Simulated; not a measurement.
# NbCrF6, PBE +U: a self-consistent calculation at fixed positions

Program: an electronic-structure code (development build), plane waves with its own PAW datasets. The cell is strained, with displaced atoms. It was generated, and needn't be a real material.

## Input

Lengths are in Å, energies in eV and positions fractional. Keys for the starting density, mixing and convergence are left out.

```yaml
crystal:
  lattice:
    - [0.017347, 5.581418, -0.010023]
    - [5.573843, 0.017347, 0.022704]
    - [2.778275, 2.807028, -4.274015]
  atoms:
    - { symbol: Nb, position: [0.012254, 0.001748, 0.998524], spin: 1.0 }
    - { symbol: Cr, position: [0.490507, 0.48594, 0.012568], spin: -3.0 }
    - { symbol: F, position: [0.249974, 0.233267, 0.003063], spin: 0.0 }
    - { symbol: F, position: [0.251799, 0.76227, 0.989881], spin: 0.0 }
    - { symbol: F, position: [0.762028, 0.756672, 0.999516], spin: 0.0 }
    - { symbol: F, position: [0.752589, 0.243228, 0.99942], spin: 0.0 }
    - { symbol: F, position: [0.206418, 0.198617, 0.575401], spin: 0.0 }
    - { symbol: F, position: [0.787803, 0.787393, 0.431753], spin: 0.0 }
kpoints:
  mp_grid: { grid: [4, 4, 4], shift: [0.0, 0.5, 0.5] }
magnetization:
  spin_polarized: true
scf:
  occupations: { method: fermi_dirac }
hamiltonian:
  pseudopotentials: { kind: paw }
  xc: pbe
  hubbard:
    projectors: all-electron-ortho-atomic
    sites: [{ species: Cr, l: d, u_eff: 3.35 }]
basis:
  ecutwfc: 420
```

## Result

- Free energy: -12783.4386 eV per cell, -1597.9298 eV per atom (its zero depends on the PAW datasets)
- Energy extrapolated to zero smearing: -12783.3873 eV per cell
- Valence electrons: 69
- k-points at the start of the run: 32
- Spin: collinear
- Total spin moment of the cell: about -3.3 μB

Electrons near each atom are the smooth valence density's integral over a sphere (radii in Å: Nb 1.40, Cr 1.40, F 0.96). The spheres may overlap, only waves up to 11 Å⁻¹ are summed, and the values aren't ionic charges. The spin moments are the program's own, from other spheres that don't overlap.

| Atom | Electrons | Spin moment, μB |
|---|---|---|
| Nb 1 | 12.72 | 0.32 |
| Cr 2 | 13.20 | -3.18 |
| F 3 | 6.82 | 0.03 |
| F 4 | 6.81 | 0.03 |
| F 5 | 6.77 | 0.02 |
| F 6 | 6.78 | 0.02 |
| F 7 | 6.80 | -0.02 |
| F 8 | 6.77 | -0.02 |

Eigenvalues of the Hubbard occupation matrices (spin up; spin down):

- Cr 2 3d: 0.02 0.03 0.05 0.06 0.10; 0.28 0.97 0.98 0.99 0.99

Long-wave Fourier components of the smooth valence density, as its integral over the cell times exp(-iG·r), in electrons:

| h k l | d, Å | Re | Im |
|---|---|---|---|
| 0 1 0 | 4.688 | 3.18 | -0.90 |
| 1 0 1 | 4.683 | 1.14 | -0.38 |
| 1 0 0 | 4.668 | 1.65 | -1.27 |
| 0 1 1 | 4.654 | 1.27 | -0.05 |
| 0 0 1 | 4.280 | 33.6 | -0.21 |
| 1 1 1 | 3.956 | 31.3 | 0.78 |
| 1 -1 0 | 3.932 | 31.2 | -2.07 |
| 1 1 0 | 2.910 | 6.28 | -0.05 |
| 1 -1 1 | 2.908 | 5.99 | -2.13 |
| 1 1 2 | 2.901 | 5.59 | -0.08 |
| 1 -1 -1 | 2.884 | 5.73 | -0.32 |
| 2 0 1 | 2.791 | 4.55 | 0.43 |
| 0 2 1 | 2.787 | 4.60 | 0.93 |
| 0 1 -1 | 2.548 | -7.55 | -1.98 |

This state isn't known to be the ground state.
